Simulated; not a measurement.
# Sb2Au2Na4, PBE: a self-consistent calculation at fixed positions

Program: an electronic-structure code (development build), plane waves with its own PAW datasets. The cell matches entry 7209394 of the Crystallography Open Database, at 0.972 times its volume per atom.

## Input

Lengths are in Å, energies in eV and positions fractional. Keys for the starting density, mixing and convergence are left out.

```yaml
crystal:
  lattice:
    - [4.59612, 3.745647, 0.0]
    - [4.59612, -3.745647, 0.0]
    - [0.0, 0.0, -5.786385]
  atoms:
    - { symbol: Sb, position: [0.2076, 0.7924, 0.75] }
    - { symbol: Sb, position: [0.7924, 0.2076, 0.25] }
    - { symbol: Au, position: [0.5, 0.5, 0.0] }
    - { symbol: Au, position: [0.5, 0.5, 0.5] }
    - { symbol: Na, position: [0.6614, 0.9836, 0.75] }
    - { symbol: Na, position: [0.3386, 0.0164, 0.25] }
    - { symbol: Na, position: [0.9836, 0.6614, 0.25] }
    - { symbol: Na, position: [0.0164, 0.3386, 0.75] }
kpoints:
  mp_grid: { grid: [3, 3, 3], shift: [0.5, 0.5, 0.5] }
magnetization:
  spin_polarized: false
scf:
  occupations: { method: fermi_dirac }
  lower_state_search: "off"
hamiltonian:
  pseudopotentials: { kind: paw }
  xc: pbe
basis:
  ecutwfc: 420
```

## Result

- Free energy: -45217.0006 eV per cell, -5652.1251 eV per atom (its zero depends on the PAW datasets)
- Energy extrapolated to zero smearing: -45217.0003 eV per cell
- Valence electrons: 104
- k-points at the start of the run: 8
- Spin: not polarised

Electrons near each atom are the smooth valence density's integral over a sphere (radii in Å: Sb 1.40, Au 1.40, Na 1.40). The spheres may overlap, only waves up to 11 Å⁻¹ are summed, and the values aren't ionic charges.

| Atom | Electrons |
|---|---|
| Sb 1 | 13.26 |
| Sb 2 | 13.26 |
| Au 3 | 17.90 |
| Au 4 | 17.90 |
| Na 5 | 8.26 |
| Na 6 | 8.26 |
| Na 7 | 8.26 |
| Na 8 | 8.26 |

Long-wave Fourier components of the smooth valence density, as its integral over the cell times exp(-iG·r), in electrons:

| h k l | d, Å | Re | Im |
|---|---|---|---|
| 0 1 0 | 5.807 | -18.9 | 0.00 |
| 1 0 0 | 5.807 | -18.9 | 0.00 |
| 1 1 0 | 4.596 | 35.4 | 0.00 |
| 0 1 1 | 4.099 | -10.3 | 0.00 |
| 0 1 -1 | 4.099 | 10.3 | 0.00 |
| 1 0 1 | 4.099 | 10.3 | 0.00 |
| 1 0 -1 | 4.099 | -10.3 | 0.00 |
| 1 -1 0 | 3.746 | -3.16 | 0.00 |
| 1 -1 1 | 3.144 | -14.8 | 0.00 |
| 1 -1 -1 | 3.144 | 14.8 | 0.00 |
| 0 2 0 | 2.904 | 15.0 | 0.00 |
| 2 0 0 | 2.904 | 15.0 | 0.00 |
| 0 0 2 | 2.893 | -20.8 | 0.00 |
| 1 2 0 | 2.836 | -31.2 | 0.00 |

This state isn't known to be the ground state.
